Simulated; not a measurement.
# CsTeAu5Cl2, PBE: a self-consistent calculation at fixed positions

Program: an electronic-structure code (development build), plane waves with its own PAW datasets. The cell is a known structure type with other elements put in, then strained and with its atoms displaced. It was generated, and needn't be a real material.

## Input

Lengths are in Å, energies in eV and positions fractional. Keys for the starting density, mixing and convergence are left out.

```yaml
crystal:
  lattice:
    - [4.151872, -0.002189, -0.044054]
    - [-0.002189, 4.182295, -0.035006]
    - [-0.115443, -0.091734, 11.01263]
  atoms:
    - { symbol: Cs, position: [0.50504, 0.483011, 0.493231] }
    - { symbol: Te, position: [0.484628, 0.484348, 0.004487] }
    - { symbol: Au, position: [0.017332, 0.011159, 0.00112] }
    - { symbol: Au, position: [0.003452, 0.490409, 0.188132] }
    - { symbol: Au, position: [0.495106, 0.010231, 0.196581] }
    - { symbol: Au, position: [0.977878, 0.518307, 0.808188] }
    - { symbol: Au, position: [0.488661, 0.007456, 0.804629] }
    - { symbol: Cl, position: [0.001815, 0.99816, 0.307865] }
    - { symbol: Cl, position: [0.008031, 0.992719, 0.685277] }
kpoints:
  mp_grid: { grid: [4, 4, 2], shift: [0.0, 0.0, 0.0] }
magnetization:
  spin_polarized: false
scf:
  occupations: { method: fermi_dirac }
  lower_state_search: "off"
hamiltonian:
  pseudopotentials: { kind: paw }
  xc: pbe
basis:
  ecutwfc: 420
```

## Result

- Free energy: -80554.1822 eV per cell, -8950.4647 eV per atom (its zero depends on the PAW datasets)
- Energy extrapolated to zero smearing: -80554.1344 eV per cell
- Valence electrons: 134
- k-points at the start of the run: 20
- Spin: not polarised

Electrons near each atom are the smooth valence density's integral over a sphere (radii in Å: Cs 1.40, Te 1.40, Au 1.40, Cl 1.28). The spheres may overlap, only waves up to 11 Å⁻¹ are summed, and the values aren't ionic charges.

| Atom | Electrons |
|---|---|
| Cs 1 | 6.69 |
| Te 2 | 14.12 |
| Au 3 | 17.90 |
| Au 4 | 17.97 |
| Au 5 | 17.99 |
| Au 6 | 17.91 |
| Au 7 | 17.93 |
| Cl 8 | 6.47 |
| Cl 9 | 6.43 |

Long-wave Fourier components of the smooth valence density, as its integral over the cell times exp(-iG·r), in electrons:

| h k l | d, Å | Re | Im |
|---|---|---|---|
| 0 0 1 | 11.010 | 46.0 | -0.89 |
| 0 0 2 | 5.505 | -21.5 | -1.15 |
| 0 1 0 | 4.182 | 7.83 | -3.25 |
| 1 0 0 | 4.151 | 7.55 | -2.63 |
| 0 1 -1 | 3.931 | 5.59 | -2.24 |
| 1 0 -1 | 3.912 | 6.20 | -2.94 |
| 0 1 1 | 3.888 | 0.07 | -1.72 |
| 1 0 1 | 3.857 | 3.21 | -2.13 |
| 0 0 3 | 3.670 | -19.4 | -1.80 |
| 0 1 -2 | 3.357 | -6.31 | -2.34 |
| 1 0 -2 | 3.349 | -4.02 | -1.40 |
| 0 1 2 | 3.304 | -9.28 | -1.36 |
| 1 0 2 | 3.281 | -6.30 | -2.96 |
| 1 -1 0 | 2.948 | -15.3 | -5.69 |

This state isn't known to be the ground state.
